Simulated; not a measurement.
# K4N4C4S4, r2SCAN: a self-consistent calculation at fixed positions

Program: an electronic-structure code (development build), plane waves with its own PAW datasets. The cell is strained, with displaced atoms. It was generated, and needn't be a real material.

## Input

Lengths are in Å, energies in eV and positions fractional. Keys for the starting density, mixing and convergence are left out.

```yaml
crystal:
  lattice:
    - [6.74564, -0.00022, -0.000922]
    - [-0.000251, 7.679367, -0.000267]
    - [-0.000918, -0.000234, 6.722071]
  atoms:
    - { symbol: K, position: [0.215694, 0.003825, 0.744722] }
    - { symbol: K, position: [0.78412, 0.517312, 0.253247] }
    - { symbol: K, position: [0.786927, 0.00267, 0.265722] }
    - { symbol: K, position: [0.211153, 0.521703, 0.756351] }
    - { symbol: "N", position: [0.082084, 0.246742, 0.416727] }
    - { symbol: "N", position: [0.930865, 0.239524, 0.912252] }
    - { symbol: "N", position: [0.07648, 0.749386, 0.073776] }
    - { symbol: "N", position: [0.914162, 0.735513, 0.601899] }
    - { symbol: C, position: [0.205271, 0.254144, 0.292398] }
    - { symbol: C, position: [0.795893, 0.243913, 0.780527] }
    - { symbol: C, position: [0.209822, 0.749268, 0.197795] }
    - { symbol: C, position: [0.781421, 0.753024, 0.719589] }
    - { symbol: S, position: [0.40406, 0.249632, 0.115159] }
    - { symbol: S, position: [0.599999, 0.241585, 0.5796] }
    - { symbol: S, position: [0.375528, 0.754232, 0.41157] }
    - { symbol: S, position: [0.619676, 0.744452, 0.923412] }
kpoints:
  mp_grid: { grid: [3, 3, 3], shift: [0.5, 0.0, 0.5] }
magnetization:
  spin_polarized: false
scf:
  occupations: { method: fermi_dirac }
  lower_state_search: "off"
hamiltonian:
  pseudopotentials: { kind: paw }
  xc: r2scan
basis:
  ecutwfc: 500
```

## Result

- Free energy: -12344.7802 eV per cell, -771.5488 eV per atom (its zero depends on the PAW datasets)
- Energy extrapolated to zero smearing: -12344.7802 eV per cell
- Valence electrons: 96
- k-points at the start of the run: 14
- Spin: not polarised

Electrons near each atom are the smooth valence density's integral over a sphere (radii in Å: K 1.40, N 1.02, C 1.06, S 1.32). The spheres may overlap, only waves up to 11 Å⁻¹ are summed, and the values aren't ionic charges.

| Atom | Electrons |
|---|---|
| K 1 | 7.82 |
| K 2 | 7.82 |
| K 3 | 7.82 |
| K 4 | 7.82 |
| N 5 | 5.29 |
| N 6 | 5.06 |
| N 7 | 5.18 |
| N 8 | 5.24 |
| C 9 | 4.61 |
| C 10 | 4.19 |
| C 11 | 4.40 |
| C 12 | 4.57 |
| S 13 | 5.39 |
| S 14 | 5.27 |
| S 15 | 5.36 |
| S 16 | 5.47 |

Long-wave Fourier components of the smooth valence density, as its integral over the cell times exp(-iG·r), in electrons:

| h k l | d, Å | Re | Im |
|---|---|---|---|
| 0 1 0 | 7.679 | 0.42 | 1.58 |
| 1 0 0 | 6.746 | 11.1 | -0.04 |
| 0 0 1 | 6.722 | -0.77 | -0.23 |
| 1 -1 0 | 5.068 | 0.07 | -0.73 |
| 1 1 0 | 5.068 | -0.51 | 0.70 |
| 0 1 -1 | 5.058 | 0.33 | 1.78 |
| 0 1 1 | 5.058 | -2.28 | 2.10 |
| 1 0 -1 | 4.762 | -4.27 | -1.62 |
| 1 0 1 | 4.761 | 5.51 | 1.47 |
| 1 1 -1 | 4.047 | 1.06 | -0.44 |
| 1 -1 -1 | 4.047 | -0.12 | 1.27 |
| 1 -1 1 | 4.046 | -0.60 | -1.07 |
| 1 1 1 | 4.046 | 1.52 | 0.76 |
| 0 2 0 | 3.840 | -17.1 | -5.35 |

This state isn't known to be the ground state.
